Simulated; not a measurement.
# RbN2Be2, a composed functional: a self-consistent calculation at fixed positions

Program: an electronic-structure code (development build), plane waves with its own PAW datasets. The cell is a known structure type with other elements put in, then strained and with its atoms displaced. It was generated, and needn't be a real material.

## Input

Lengths are in Å, energies in eV and positions fractional. Keys for the starting density, mixing and convergence are left out.

```yaml
crystal:
  lattice:
    - [1.761286, 3.025039, -0.002606]
    - [-1.762388, 3.025674, 0.019889]
    - [-0.038728, 0.01718, 5.811225]
  atoms:
    - { symbol: Rb, position: [0.961301, 0.028464, 0.008931] }
    - { symbol: "N", position: [0.323893, 0.305077, 0.245746] }
    - { symbol: "N", position: [0.641269, 0.650022, 0.729146] }
    - { symbol: Be, position: [0.352052, 0.309173, 0.63043] }
    - { symbol: Be, position: [0.722028, 0.662962, 0.358181] }
kpoints:
  mp_grid: { grid: [6, 6, 3], shift: [0.5, 0.5, 0.0] }
magnetization:
  spin_polarized: false
scf:
  occupations: { method: fermi_dirac }
  lower_state_search: "off"
hamiltonian:
  pseudopotentials: { kind: paw }
  xc: { exchange: { rpbe: 0.64, b88: 0.36 }, correlation: pbesol }
basis:
  ecutwfc: 420
```

## Result

- Free energy: -4240.0510 eV per cell, -848.0102 eV per atom (its zero depends on the PAW datasets)
- Energy extrapolated to zero smearing: -4239.9815 eV per cell
- Valence electrons: 23
- k-points at the start of the run: 54
- Spin: not polarised

Electrons near each atom are the smooth valence density's integral over a sphere (radii in Å: Rb 1.40, N 1.02, Be 1.31). The spheres may overlap, only waves up to 11 Å⁻¹ are summed, and the values aren't ionic charges.

| Atom | Electrons |
|---|---|
| Rb 1 | 7.81 |
| N 2 | 4.68 |
| N 3 | 4.63 |
| Be 4 | 1.68 |
| Be 5 | 1.74 |

Long-wave Fourier components of the smooth valence density, as its integral over the cell times exp(-iG·r), in electrons:

| h k l | d, Å | Re | Im |
|---|---|---|---|
| 0 0 1 | 5.811 | 4.85 | -0.49 |
| 0 1 0 | 3.045 | 0.59 | -1.25 |
| 1 0 0 | 3.044 | 0.05 | 0.69 |
| 1 1 0 | 3.025 | 0.36 | -0.47 |
| 0 0 2 | 2.905 | -2.71 | -1.51 |
| 0 1 1 | 2.713 | -1.07 | -1.91 |
| 1 0 -1 | 2.706 | 8.65 | 1.33 |
| 1 1 1 | 2.690 | 8.82 | 1.92 |
| 1 0 1 | 2.688 | -0.83 | -0.40 |
| 0 1 -1 | 2.682 | 8.95 | -0.10 |
| 1 1 -1 | 2.677 | -0.98 | -0.59 |
| 0 1 2 | 2.117 | 4.30 | 0.10 |
| 1 0 -2 | 2.111 | 4.21 | 0.59 |
| 1 1 2 | 2.102 | 3.94 | 0.53 |

This state isn't known to be the ground state.
